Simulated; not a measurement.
# Ba2YbTaO6, PBE: a self-consistent calculation at fixed positions

Program: an electronic-structure code (development build), plane waves with its own PAW datasets. The cell is a slab in vacuum. It was generated, and needn't be a real material.

## Input

Lengths are in Å, energies in eV and positions fractional. Keys for the starting density, mixing and convergence are left out.

```yaml
crystal:
  lattice:
    - [5.811004, 0.0, 0.0]
    - [0.029352, 8.265287, 0.0]
    - [0.0, 0.0, 18.68057768]
  atoms:
    - { symbol: Ba, position: [0.889368, 0.630274, 0.53848412] }
    - { symbol: Ba, position: [0.882675, 0.135794, 0.53831777] }
    - { symbol: Yb, position: [0.383011, 0.880272, 0.54498195] }
    - { symbol: Ta, position: [0.383765, 0.382412, 0.5383322] }
    - { symbol: O, position: [0.614254, 0.370449, 0.46594792] }
    - { symbol: O, position: [0.381526, 0.620032, 0.54009755] }
    - { symbol: O, position: [0.646136, 0.870963, 0.45501805] }
    - { symbol: O, position: [0.374345, 0.148746, 0.53921317] }
    - { symbol: O, position: [0.109756, 0.886558, 0.46000261] }
    - { symbol: O, position: [0.144218, 0.380434, 0.46621442] }
kpoints:
  mp_grid: { grid: [3, 2, 1], shift: [0.0, 0.0, 0.0] }
magnetization:
  spin_polarized: true
scf:
  occupations: { method: fermi_dirac }
hamiltonian:
  pseudopotentials: { kind: paw }
  xc: pbe
efield:
  axis: 3
  dipole_correction: true
basis:
  ecutwfc: 420
```

## Result

- Free energy: -39033.1320 eV per cell, -3903.3132 eV per atom (its zero depends on the PAW datasets)
- Energy extrapolated to zero smearing: -39033.0261 eV per cell
- Valence electrons: 93
- k-points at the start of the run: 4
- Spin: collinear
- Total spin moment of the cell: about 1.2 μB

Electrons near each atom are the smooth valence density's integral over a sphere (radii in Å: Ba 1.40, Yb 1.40, Ta 1.40, O 0.95). The spheres may overlap, only waves up to 11 Å⁻¹ are summed, and the values aren't ionic charges. The spin moments are the program's own, from other spheres that don't overlap.

| Atom | Electrons | Spin moment, μB |
|---|---|---|
| Ba 1 | 7.34 | -0.01 |
| Ba 2 | 7.34 | -0.01 |
| Yb 3 | 22.25 | 0.48 |
| Ta 4 | 11.89 | 0.00 |
| O 5 | 5.55 | 0.00 |
| O 6 | 5.70 | 0.01 |
| O 7 | 5.35 | 0.53 |
| O 8 | 5.70 | 0.01 |
| O 9 | 5.39 | 0.39 |
| O 10 | 5.54 | 0.00 |

Long-wave Fourier components of the smooth valence density, as the integral over the cell of the density times exp(-iG·r), in electrons:

| h k l | d, Å | Re | Im |
|---|---|---|---|
| 0 0 1 | 18.681 | -88.6 | 11.1 |
| 0 0 2 | 9.340 | 76.3 | -20.0 |
| 0 1 0 | 8.265 | 7.06 | 6.53 |
| 0 1 1 | 7.559 | -8.36 | -4.34 |
| 0 1 -1 | 7.559 | -4.81 | -7.78 |
| 0 0 3 | 6.227 | -58.8 | 25.5 |
| 0 1 2 | 6.190 | 8.65 | 1.41 |
| 0 1 -2 | 6.190 | 1.81 | 8.06 |
| 1 0 0 | 5.811 | -20.8 | -19.6 |
| 1 0 1 | 5.549 | 25.5 | 13.2 |
| 1 0 -1 | 5.549 | 14.4 | 24.5 |
| 0 1 3 | 4.973 | -7.95 | 1.94 |
| 0 1 -3 | 4.973 | 1.60 | -7.41 |
| 1 0 2 | 4.934 | -27.8 | -5.84 |

This state isn't known to be the ground state.
